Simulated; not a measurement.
# LiRb2F6Ga, r2SCAN: a self-consistent calculation at fixed positions

Program: an electronic-structure code (development build), plane waves with its own PAW datasets. The cell is a known structure type with other elements put in, at an estimated volume. It was generated, and needn't be a real material.

## Input

Lengths are in Å, energies in eV and positions fractional. Keys for the starting density, mixing and convergence are left out.

```yaml
crystal:
  lattice:
    - [3.066836, 5.311914, 0.0]
    - [-3.066836, 5.311914, 0.0]
    - [0.0, 0.0, 4.992136]
  atoms:
    - { symbol: Li, position: [0.0, 0.0, 0.5] }
    - { symbol: Rb, position: [0.3333, 0.3333, 0.2699] }
    - { symbol: Rb, position: [0.6666, 0.6667, 0.7301] }
    - { symbol: F, position: [0.1388, 0.1392, 0.7618] }
    - { symbol: F, position: [0.722, 0.1388, 0.7618] }
    - { symbol: F, position: [0.1392, 0.722, 0.7618] }
    - { symbol: F, position: [0.278, 0.8608, 0.2382] }
    - { symbol: F, position: [0.8608, 0.8612, 0.2382] }
    - { symbol: F, position: [0.8612, 0.278, 0.2382] }
    - { symbol: Ga, position: [0.0, 0.0, 0.0] }
kpoints:
  mp_grid: { grid: [4, 4, 4], shift: [0.0, 0.0, 0.0] }
magnetization:
  spin_polarized: false
scf:
  occupations: { method: cold, width: 0.0825 }
  lower_state_search: "off"
hamiltonian:
  pseudopotentials: { kind: paw }
  xc: r2scan
basis:
  ecutwfc: 500
```

## Result

- Free energy: -15423.0630 eV per cell, -1542.3063 eV per atom (its zero depends on the PAW datasets)
- Energy extrapolated to zero smearing: -15423.0630 eV per cell
- Valence electrons: 76
- k-points at the start of the run: 24
- Spin: not polarised

Electrons near each atom are the smooth valence density's integral over a sphere (radii in Å: Li 1.40, Rb 1.40, F 0.96, Ga 1.40). The spheres may overlap, only waves up to 11 Å⁻¹ are summed, and the values aren't ionic charges.

| Atom | Electrons |
|---|---|
| Li 1 | 3.98 |
| Rb 2 | 7.44 |
| Rb 3 | 7.44 |
| F 4 | 6.76 |
| F 5 | 6.76 |
| F 6 | 6.76 |
| F 7 | 6.76 |
| F 8 | 6.76 |
| F 9 | 6.76 |
| Ga 10 | 13.39 |

Long-wave Fourier components of the smooth valence density, as the integral over the cell of the density times exp(-iG·r), in electrons:

| h k l | d, Å | Re | Im |
|---|---|---|---|
| 0 1 0 | 5.312 | 21.4 | 0.00 |
| 1 0 0 | 5.312 | 21.4 | 0.00 |
| 1 1 0 | 5.312 | 21.4 | 0.00 |
| 0 0 1 | 4.992 | 9.80 | 0.00 |
| 0 1 1 | 3.638 | 7.05 | 0.00 |
| 0 1 -1 | 3.638 | 11.5 | 0.00 |
| 1 0 1 | 3.638 | 7.05 | 0.00 |
| 1 0 -1 | 3.638 | 11.5 | 0.00 |
| 1 1 1 | 3.638 | 11.5 | 0.00 |
| 1 1 -1 | 3.638 | 7.05 | 0.00 |
| 1 2 0 | 3.067 | 11.2 | 0.06 |
| 1 -1 0 | 3.067 | 11.2 | 0.06 |
| 2 1 0 | 3.067 | 11.2 | -0.05 |
| 0 2 0 | 2.656 | -6.64 | 0.00 |

This state isn't known to be the ground state.
